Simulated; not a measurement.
# La2GeMgO6, PBE: a self-consistent calculation at fixed positions

Program: an electronic-structure code (development build), plane waves with its own PAW datasets. The cell is strained, with displaced atoms. It was generated, and needn't be a real material.

## Input

Lengths are in Å, energies in eV and positions fractional. Keys for the starting density, mixing and convergence are left out.

```yaml
crystal:
  lattice:
    - [2.782588, 1.6342, 4.475658]
    - [-2.785136, 1.635361, 4.476822]
    - [-0.000268, -3.25774, 4.472006]
  atoms:
    - { symbol: La, position: [0.743239, 0.761512, 0.729221] }
    - { symbol: Ge, position: [0.500087, 0.484351, 0.526065] }
    - { symbol: Mg, position: [0.008235, 0.012471, 0.968249] }
    - { symbol: O, position: [0.674617, 0.261916, 0.790257] }
    - { symbol: O, position: [0.805836, 0.699192, 0.247744] }
    - { symbol: O, position: [0.238784, 0.791414, 0.684413] }
    - { symbol: O, position: [0.201833, 0.315134, 0.728282] }
    - { symbol: O, position: [0.751719, 0.199106, 0.332546] }
    - { symbol: O, position: [0.326535, 0.777234, 0.202138] }
    - { symbol: La, position: [0.273144, 0.233516, 0.25529] }
kpoints:
  mp_grid: { grid: [4, 4, 4], shift: [0.0, 0.0, 0.5] }
magnetization:
  spin_polarized: false
scf:
  occupations: { method: fermi_dirac }
  lower_state_search: "off"
hamiltonian:
  pseudopotentials: { kind: paw }
  xc: pbe
basis:
  ecutwfc: 420
```

## Result

- Free energy: -22135.9643 eV per cell, -2213.5964 eV per atom (its zero depends on the PAW datasets)
- Energy extrapolated to zero smearing: -22135.9643 eV per cell
- Valence electrons: 82
- k-points at the start of the run: 32
- Spin: not polarised

Electrons near each atom are the smooth valence density's integral over a sphere (radii in Å: La 1.40, Ge 1.40, Mg 1.40, O 0.95). The spheres may overlap, only waves up to 11 Å⁻¹ are summed, and the values aren't ionic charges.

| Atom | Electrons |
|---|---|
| La 1 | 8.19 |
| Ge 2 | 14.57 |
| Mg 3 | 9.79 |
| O 4 | 5.83 |
| O 5 | 5.67 |
| O 6 | 5.76 |
| O 7 | 5.75 |
| O 8 | 5.73 |
| O 9 | 5.68 |
| La 10 | 8.15 |

Long-wave Fourier components of the smooth valence density, as its integral over the cell times exp(-iG·r), in electrons:

| h k l | d, Å | Re | Im |
|---|---|---|---|
| 0 0 1 | 4.594 | -6.79 | 3.64 |
| 0 1 0 | 4.555 | -2.12 | -1.44 |
| 1 0 0 | 4.552 | -5.41 | -0.42 |
| 1 1 1 | 4.475 | -6.61 | 1.56 |
| 1 1 0 | 3.957 | 15.4 | 0.62 |
| 0 1 1 | 3.924 | 16.7 | -0.93 |
| 1 0 1 | 3.924 | 15.5 | -0.51 |
| 0 1 -1 | 2.815 | 12.8 | 2.95 |
| 1 0 -1 | 2.814 | 12.9 | -0.96 |
| 1 -1 0 | 2.784 | 13.5 | -2.02 |
| 1 1 2 | 2.765 | 15.6 | 1.88 |
| 1 2 1 | 2.760 | 14.2 | -1.39 |
| 2 1 1 | 2.758 | 16.6 | 0.36 |
| 1 1 -1 | 2.407 | -0.45 | -5.81 |

This state isn't known to be the ground state.
